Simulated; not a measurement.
# In2Eu2O4, r2SCAN: a self-consistent calculation at fixed positions

Program: an electronic-structure code (development build), plane waves with its own PAW datasets. The cell is a known structure type with other elements put in, at an estimated volume. It was generated, and needn't be a real material.

## Input

Lengths are in Å, energies in eV and positions fractional. Keys for the starting density, mixing and convergence are left out.

```yaml
crystal:
  lattice:
    - [0.0, 4.97816242, 0.0]
    - [4.97816242, 0.0, 0.0]
    - [2.48908121, 2.48908121, -5.31473958]
  atoms:
    - { symbol: In, position: [0.0, 0.0, 0.0] }
    - { symbol: In, position: [0.75, 0.25, 0.5] }
    - { symbol: Eu, position: [0.5, 0.5, 0.0] }
    - { symbol: Eu, position: [0.25, 0.75, 0.5] }
    - { symbol: O, position: [0.25, 0.25, 0.5] }
    - { symbol: O, position: [0.0, 0.5, 0.0] }
    - { symbol: O, position: [0.5, 0.0, 0.0] }
    - { symbol: O, position: [0.75, 0.75, 0.5] }
kpoints:
  mp_grid: { grid: [4, 4, 4], shift: [0.0, 0.0, 0.0] }
magnetization:
  spin_polarized: true
scf:
  occupations: { method: fermi_dirac }
hamiltonian:
  pseudopotentials: { kind: paw }
  xc: r2scan
basis:
  ecutwfc: 500
```

## Result

- Free energy: -31064.1202 eV per cell, -3883.0150 eV per atom (its zero depends on the PAW datasets)
- Energy extrapolated to zero smearing: -31064.0005 eV per cell
- Valence electrons: 84
- k-points at the start of the run: 13
- Spin: collinear
- Total spin moment of the cell: about 13.5 μB

Electrons near each atom are the smooth valence density's integral over a sphere (radii in Å: In 1.40, Eu 1.40, O 0.95). The spheres may overlap, only waves up to 11 Å⁻¹ are summed, and the values aren't ionic charges. The spin moments are the program's own, from other spheres that don't overlap.

| Atom | Electrons | Spin moment, μB |
|---|---|---|
| In 1 | 11.31 | 0.00 |
| In 2 | 11.31 | 0.00 |
| Eu 3 | 14.81 | 6.54 |
| Eu 4 | 14.81 | 6.54 |
| O 5 | 5.60 | -0.04 |
| O 6 | 5.60 | -0.04 |
| O 7 | 5.60 | -0.04 |
| O 8 | 5.60 | -0.04 |

Long-wave Fourier components of the smooth valence density, as its integral over the cell times exp(-iG·r), in electrons:

| h k l | d, Å | Re | Im |
|---|---|---|---|
| 0 1 0 | 4.508 | -2.89 | 2.89 |
| 0 1 1 | 4.508 | -2.89 | -2.89 |
| 1 0 0 | 4.508 | -2.89 | -2.89 |
| 1 0 1 | 4.508 | -2.89 | 2.89 |
| 1 1 0 | 2.935 | 16.0 | 0.00 |
| 1 1 2 | 2.935 | 16.0 | 0.00 |
| 1 -1 1 | 2.935 | 16.0 | 0.00 |
| 1 -1 -1 | 2.935 | 16.0 | 0.00 |
| 0 1 2 | 2.887 | -2.13 | 2.13 |
| 0 1 -1 | 2.887 | -2.13 | -2.13 |
| 1 0 2 | 2.887 | -2.13 | -2.13 |
| 1 0 -1 | 2.887 | -2.13 | 2.13 |
| 0 0 2 | 2.657 | 47.7 | 0.00 |
| 0 2 1 | 2.489 | 44.6 | 0.00 |

This state isn't known to be the ground state.
